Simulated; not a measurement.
# SnRb2I6, PBEsol: a self-consistent calculation at fixed positions

Program: an electronic-structure code (development build), plane waves with its own PAW datasets. The cell matches entry 1010052 of the Crystallography Open Database, at 1.035 times its volume per atom.

## Input

Lengths are in Å, energies in eV and positions fractional. Keys for the starting density, mixing and convergence are left out.

```yaml
crystal:
  lattice:
    - [0.0, 5.867594, 5.867594]
    - [5.867594, 0.0, 5.867594]
    - [5.867594, 5.867594, 0.0]
  atoms:
    - { symbol: Sn, position: [0.0, 0.0, 0.0] }
    - { symbol: Rb, position: [0.25, 0.25, 0.25] }
    - { symbol: Rb, position: [0.75, 0.75, 0.75] }
    - { symbol: I, position: [0.755, 0.245, 0.245] }
    - { symbol: I, position: [0.245, 0.755, 0.245] }
    - { symbol: I, position: [0.245, 0.755, 0.755] }
    - { symbol: I, position: [0.755, 0.245, 0.755] }
    - { symbol: I, position: [0.245, 0.245, 0.755] }
    - { symbol: I, position: [0.755, 0.755, 0.245] }
kpoints:
  mp_grid: { grid: [3, 3, 3], shift: [0.0, 0.0, 0.0] }
magnetization:
  spin_polarized: false
scf:
  occupations: { method: fermi_dirac, width: 0.0337 }
  lower_state_search: "off"
hamiltonian:
  pseudopotentials: { kind: paw }
  xc: pbesol
basis:
  ecutwfc: 420
```

## Result

- Free energy: -56985.0990 eV per cell, -6331.6777 eV per atom (its zero depends on the PAW datasets)
- Energy extrapolated to zero smearing: -56985.0956 eV per cell
- Valence electrons: 134
- k-points at the start of the run: 4
- Spin: not polarised

Electrons near each atom are the smooth valence density's integral over a sphere (radii in Å: Sn 1.40, Rb 1.40, I 1.40). The spheres may overlap, only waves up to 11 Å⁻¹ are summed, and the values aren't ionic charges.

| Atom | Electrons |
|---|---|
| Sn 1 | 12.09 |
| Rb 2 | 7.42 |
| Rb 3 | 7.42 |
| I 4 | 15.08 |
| I 5 | 15.08 |
| I 6 | 15.08 |
| I 7 | 15.08 |
| I 8 | 15.08 |
| I 9 | 15.08 |

Long-wave Fourier components of the smooth valence density, as its integral over the cell times exp(-iG·r), in electrons:

| h k l | d, Å | Re | Im |
|---|---|---|---|
| 0 0 1 | 6.775 | 15.1 | 0.00 |
| 0 1 0 | 6.775 | 15.1 | 0.00 |
| 1 0 0 | 6.775 | 15.1 | 0.00 |
| 1 1 1 | 6.775 | 15.1 | 0.00 |
| 0 1 1 | 5.868 | 27.0 | 0.00 |
| 1 0 1 | 5.868 | 27.0 | 0.00 |
| 1 1 0 | 5.868 | 27.0 | 0.00 |
| 1 2 1 | 4.149 | -4.00 | 0.00 |
| 2 1 1 | 4.149 | -4.00 | 0.00 |
| 0 1 -1 | 4.149 | -4.00 | 0.00 |
| 1 0 -1 | 4.149 | -4.00 | 0.00 |
| 1 1 2 | 4.149 | -4.00 | 0.00 |
| 1 -1 0 | 4.149 | -4.00 | 0.00 |
| 0 1 2 | 3.538 | 8.41 | 0.00 |

This state isn't known to be the ground state.
